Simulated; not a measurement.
# AsRbF6, a composed functional: a self-consistent calculation at fixed positions

Program: an electronic-structure code (development build), plane waves with its own PAW datasets. The cell is a known structure type with other elements put in, at an estimated volume, with no exact symmetry. It was generated, and needn't be a real material.

## Input

Lengths are in Å, energies in eV and positions fractional. Keys for the starting density, mixing and convergence are left out.

```yaml
crystal:
  lattice:
    - [3.74608298, 2.1690022, 2.57503895]
    - [-3.70836336, 2.13018197, 2.55259376]
    - [-0.01475919, -4.30495146, 2.56869035]
  atoms:
    - { symbol: As, position: [0.987652, 0.993756, 0.016728] }
    - { symbol: Rb, position: [0.496707, 0.503355, 0.466543] }
    - { symbol: F, position: [0.724477, 0.772658, 0.108227] }
    - { symbol: F, position: [0.131472, 0.731517, 0.795233] }
    - { symbol: F, position: [0.823212, 0.116958, 0.72757] }
    - { symbol: F, position: [0.309537, 0.235133, 0.901666] }
    - { symbol: F, position: [0.909459, 0.275647, 0.20324] }
    - { symbol: F, position: [0.214537, 0.900745, 0.297316] }
kpoints:
  mp_grid: { grid: [4, 4, 4], shift: [0.0, 0.0, 0.0] }
magnetization:
  spin_polarized: false
scf:
  occupations: { method: tetrahedron }
  lower_state_search: "off"
hamiltonian:
  pseudopotentials: { kind: paw }
  xc: { exchange: { b88: 0.15, slater: 0.85 }, correlation: pbe }
basis:
  ecutwfc: 420
```

## Result

- Free energy: -12638.6814 eV per cell, -1579.8352 eV per atom (its zero depends on the PAW datasets)
- Valence electrons: 66
- k-points at the start of the run: 36
- Spin: not polarised

Electrons near each atom are the smooth valence density's integral over a sphere (radii in Å: As 1.40, Rb 1.40, F 0.96). The spheres may overlap, only waves up to 11 Å⁻¹ are summed, and the values aren't ionic charges.

| Atom | Electrons |
|---|---|
| As 1 | 16.04 |
| Rb 2 | 7.44 |
| F 3 | 6.69 |
| F 4 | 6.62 |
| F 5 | 6.67 |
| F 6 | 6.59 |
| F 7 | 6.73 |
| F 8 | 6.65 |

Long-wave Fourier components of the smooth valence density, as its integral over the cell times exp(-iG·r), in electrons:

| h k l | d, Å | Re | Im |
|---|---|---|---|
| 1 0 0 | 4.970 | 16.4 | -0.77 |
| 0 0 1 | 4.949 | 17.0 | -2.60 |
| 0 1 0 | 4.918 | 15.5 | -0.02 |
| 1 0 -1 | 3.744 | 11.8 | 1.82 |
| 1 -1 0 | 3.727 | 14.4 | 0.84 |
| 0 1 -1 | 3.710 | 11.3 | -0.26 |
| 1 0 1 | 3.310 | 17.3 | 1.20 |
| 1 1 0 | 3.303 | 19.1 | 0.11 |
| 0 1 1 | 3.303 | 16.5 | -0.76 |
| 1 -1 -1 | 2.983 | 12.5 | 2.98 |
| 1 1 -1 | 2.974 | 11.6 | 1.86 |
| 1 -1 1 | 2.971 | 11.5 | -2.02 |
| 1 1 1 | 2.565 | -16.0 | 3.44 |
| 2 0 0 | 2.485 | -2.08 | 4.53 |

This state isn't known to be the ground state.
